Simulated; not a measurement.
# Ce2, r2SCAN: a self-consistent calculation at fixed positions

Program: an electronic-structure code (development build), plane waves with its own PAW datasets. The system is an isolated atom, molecule or cluster in a periodic box.

## Input

Lengths are in Å, energies in eV and positions fractional. Keys for the starting density, mixing and convergence are left out.

```yaml
crystal:
  lattice:
    - [15.366042, 0.0, 0.0]
    - [0.0, 9.879204, 0.0]
    - [0.0, 0.0, 11.755814]
  atoms:
    - { symbol: Ce, position: [0.255284, 0.063548, 0.949325] }
    - { symbol: Ce, position: [0.00259, 0.162655, 0.666121] }
kpoints:
  mp_grid: { grid: [1, 1, 1], shift: [0.0, 0.0, 0.0] }
magnetization:
  spin_polarized: false
scf:
  occupations: { method: fermi_dirac }
  lower_state_search: standard
hamiltonian:
  pseudopotentials: { kind: paw }
  xc: r2scan
basis:
  ecutwfc: 500
```

## Result

- Free energy: -13169.4582 eV per cell, -6584.7291 eV per atom (its zero depends on the PAW datasets)
- Energy extrapolated to zero smearing: -13168.9788 eV per cell
- Valence electrons: 24
- k-points at the start of the run: 1
- Spin: not polarised

Electrons near each atom are the smooth valence density's integral over a sphere (radii in Å: Ce 1.40). The spheres may overlap, only waves up to 11 Å⁻¹ are summed, and the values aren't ionic charges.

| Atom | Electrons |
|---|---|
| Ce 1 | 9.18 |
| Ce 2 | 9.18 |

Long-wave Fourier components of the smooth valence density, as its integral over the cell times exp(-iG·r), in electrons:

| h k l | d, Å | Re | Im |
|---|---|---|---|
| 1 0 0 | 15.366 | 11.0 | -11.6 |
| 0 0 1 | 11.756 | 4.93 | 13.0 |
| 0 1 0 | 9.879 | 15.3 | -13.1 |
| 1 0 1 | 9.337 | -2.08 | -0.87 |
| 1 0 -1 | 9.337 | -9.03 | -18.8 |
| 1 1 0 | 8.310 | 0.90 | -17.9 |
| 1 -1 0 | 8.310 | 9.12 | -0.91 |
| 2 0 0 | 7.683 | 0.01 | 0.23 |
| 0 1 1 | 7.563 | 14.4 | 7.85 |
| 0 1 -1 | 7.563 | -2.45 | -6.76 |
| 1 1 1 | 6.786 | 3.64 | -1.18 |
| 1 1 -1 | 6.786 | -15.8 | -6.93 |
| 1 -1 1 | 6.786 | -3.38 | -6.78 |
| 1 -1 -1 | 6.786 | 4.78 | -17.7 |

This state isn't known to be the ground state.
